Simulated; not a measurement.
# PdSr2O3, a composed functional: a self-consistent calculation at fixed positions

Program: an electronic-structure code (development build), plane waves with its own PAW datasets. The cell is strained, with displaced atoms. It was generated, and needn't be a real material.

## Input

Lengths are in Å, energies in eV and positions fractional. Keys for the starting density, mixing and convergence are left out.

```yaml
crystal:
  lattice:
    - [0.045909, 3.903965, 0.05003]
    - [3.605535, 0.040744, 0.032776]
    - [1.766177, 1.891689, -6.29746]
  atoms:
    - { symbol: Pd, position: [0.494222, 0.006589, 0.00183], spin: 1.0 }
    - { symbol: Sr, position: [0.147621, 0.667325, 0.707563], spin: 0.0 }
    - { symbol: Sr, position: [0.855333, 0.359701, 0.285831], spin: 0.0 }
    - { symbol: O, position: [0.35506, 0.844367, 0.315271], spin: 0.0 }
    - { symbol: O, position: [0.638447, 0.170003, 0.68673], spin: 0.0 }
    - { symbol: O, position: [0.001003, 0.980857, 0.007966], spin: 0.0 }
kpoints:
  mp_grid: { grid: [3, 3, 2], shift: [0, 0, 0] }
magnetization:
  spin_polarized: true
scf:
  occupations: { method: cold, width: 0.0464 }
hamiltonian:
  pseudopotentials: { kind: paw }
  xc:
    exchange: pbe
    correlation: pbe
    exx: { coeff: 0.172, omega: 0.254 }
basis:
  ecutwfc: 420
```

## Result

The hybrid ran on the mesh above. Its free energy and density were then corrected to a 5×5×3 mesh, by adding the change that a PBE run showed between the two meshes.

- Free energy: -15773.1366 eV per cell, -2628.8561 eV per atom (its zero depends on the PAW datasets)
- Valence electrons: 56
- k-points at the start of the run: 10
- Spin: collinear, with every site's spin moment under 0.01 μB

Electrons near each atom are the smooth valence density's integral over a sphere (radii in Å: Pd 1.40, Sr 1.40, O 0.95). The spheres may overlap, only waves up to 11 Å⁻¹ are summed, and the values aren't ionic charges.

| Atom | Electrons |
|---|---|
| Pd 1 | 17.91 |
| Sr 2 | 8.11 |
| Sr 3 | 8.12 |
| O 4 | 5.68 |
| O 5 | 5.68 |
| O 6 | 5.80 |

Long-wave Fourier components of the smooth valence density, as the integral over the cell of the density times exp(-iG·r), in electrons:

| h k l | d, Å | Re | Im |
|---|---|---|---|
| 0 0 1 | 6.337 | 13.4 | -0.53 |
| 1 0 0 | 3.756 | -7.64 | -0.71 |
| 1 0 1 | 3.703 | -5.77 | -0.61 |
| 0 1 0 | 3.483 | 16.6 | 0.36 |
| 0 1 1 | 3.450 | 16.1 | -0.16 |
| 0 0 2 | 3.168 | 1.39 | -1.02 |
| 1 0 -1 | 2.903 | -6.48 | 0.14 |
| 1 0 2 | 2.831 | -5.92 | -0.81 |
| 0 1 -1 | 2.767 | 14.3 | -0.09 |
| 0 1 2 | 2.718 | 13.8 | -0.43 |
| 1 1 1 | 2.678 | -22.7 | 1.30 |
| 1 -1 0 | 2.618 | -22.0 | -2.44 |
| 1 1 0 | 2.494 | -0.93 | 0.25 |
| 1 1 2 | 2.440 | -0.93 | 0.14 |

This state isn't known to be the ground state.
